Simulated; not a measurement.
# K2H8Al2, PBE: a self-consistent calculation at fixed positions

Program: an electronic-structure code (development build), plane waves with its own PAW datasets. The cell matches entry 1533793 of the Crystallography Open Database, at 0.975 times its volume per atom.

## Input

Lengths are in Å, energies in eV and positions fractional. Keys for the starting density, mixing and convergence are left out.

```yaml
crystal:
  lattice:
    - [0.0, 5.396522, 0.0]
    - [5.396522, 0.0, 0.0]
    - [2.698261, 2.698261, -6.277597]
  atoms:
    - { symbol: K, position: [0.375, 0.125, 0.75] }
    - { symbol: K, position: [0.625, 0.875, 0.25] }
    - { symbol: H, position: [0.8952, 0.7999, 0.9182] }
    - { symbol: H, position: [0.2999, 0.1866, 0.4182] }
    - { symbol: H, position: [0.6866, 0.2819, 0.9182] }
    - { symbol: H, position: [0.7819, 0.3952, 0.4182] }
    - { symbol: H, position: [0.1048, 0.2001, 0.0818] }
    - { symbol: H, position: [0.7001, 0.8134, 0.5818] }
    - { symbol: H, position: [0.3134, 0.7181, 0.0818] }
    - { symbol: H, position: [0.2181, 0.6048, 0.5818] }
    - { symbol: Al, position: [0.875, 0.625, 0.75] }
    - { symbol: Al, position: [0.125, 0.375, 0.25] }
kpoints:
  mp_grid: { grid: [4, 4, 3], shift: [0.0, 0.0, 0.5] }
magnetization:
  spin_polarized: false
scf:
  occupations: { method: fermi_dirac }
  lower_state_search: "off"
hamiltonian:
  pseudopotentials: { kind: paw }
  xc: pbe
basis:
  ecutwfc: 420
```

## Result

- Free energy: -4278.3412 eV per cell, -356.5284 eV per atom (its zero depends on the PAW datasets)
- Energy extrapolated to zero smearing: -4278.3412 eV per cell
- Valence electrons: 32
- k-points at the start of the run: 26
- Spin: not polarised

Electrons near each atom are the smooth valence density's integral over a sphere (radii in Å: K 1.40, H 0.66, Al 1.40). The spheres may overlap, only waves up to 11 Å⁻¹ are summed, and the values aren't ionic charges.

| Atom | Electrons |
|---|---|
| K 1 | 7.85 |
| K 2 | 7.85 |
| H 3 | 0.63 |
| H 4 | 0.63 |
| H 5 | 0.63 |
| H 6 | 0.63 |
| H 7 | 0.63 |
| H 8 | 0.63 |
| H 9 | 0.63 |
| H 10 | 0.63 |
| Al 11 | 1.94 |
| Al 12 | 1.94 |

Long-wave Fourier components of the smooth valence density, as its integral over the cell times exp(-iG·r), in electrons:

| h k l | d, Å | Re | Im |
|---|---|---|---|
| 0 1 0 | 4.958 | 7.05 | 0.00 |
| 1 0 0 | 4.958 | -7.05 | 0.00 |
| 0 1 1 | 4.958 | 7.05 | 0.00 |
| 1 0 1 | 4.958 | 7.05 | 0.00 |
| 0 1 -1 | 3.307 | -4.93 | 0.00 |
| 1 0 -1 | 3.307 | -4.93 | 0.00 |
| 0 1 2 | 3.307 | -4.93 | 0.00 |
| 1 0 2 | 3.307 | 4.93 | 0.00 |
| 1 1 0 | 3.261 | -11.9 | 0.00 |
| 1 -1 1 | 3.261 | 11.9 | 0.00 |
| 1 -1 -1 | 3.261 | -11.9 | 0.00 |
| 1 1 2 | 3.261 | 11.9 | 0.00 |
| 0 0 2 | 3.139 | -8.49 | 0.00 |
| 0 2 1 | 2.698 | 7.58 | 0.00 |

This state isn't known to be the ground state.
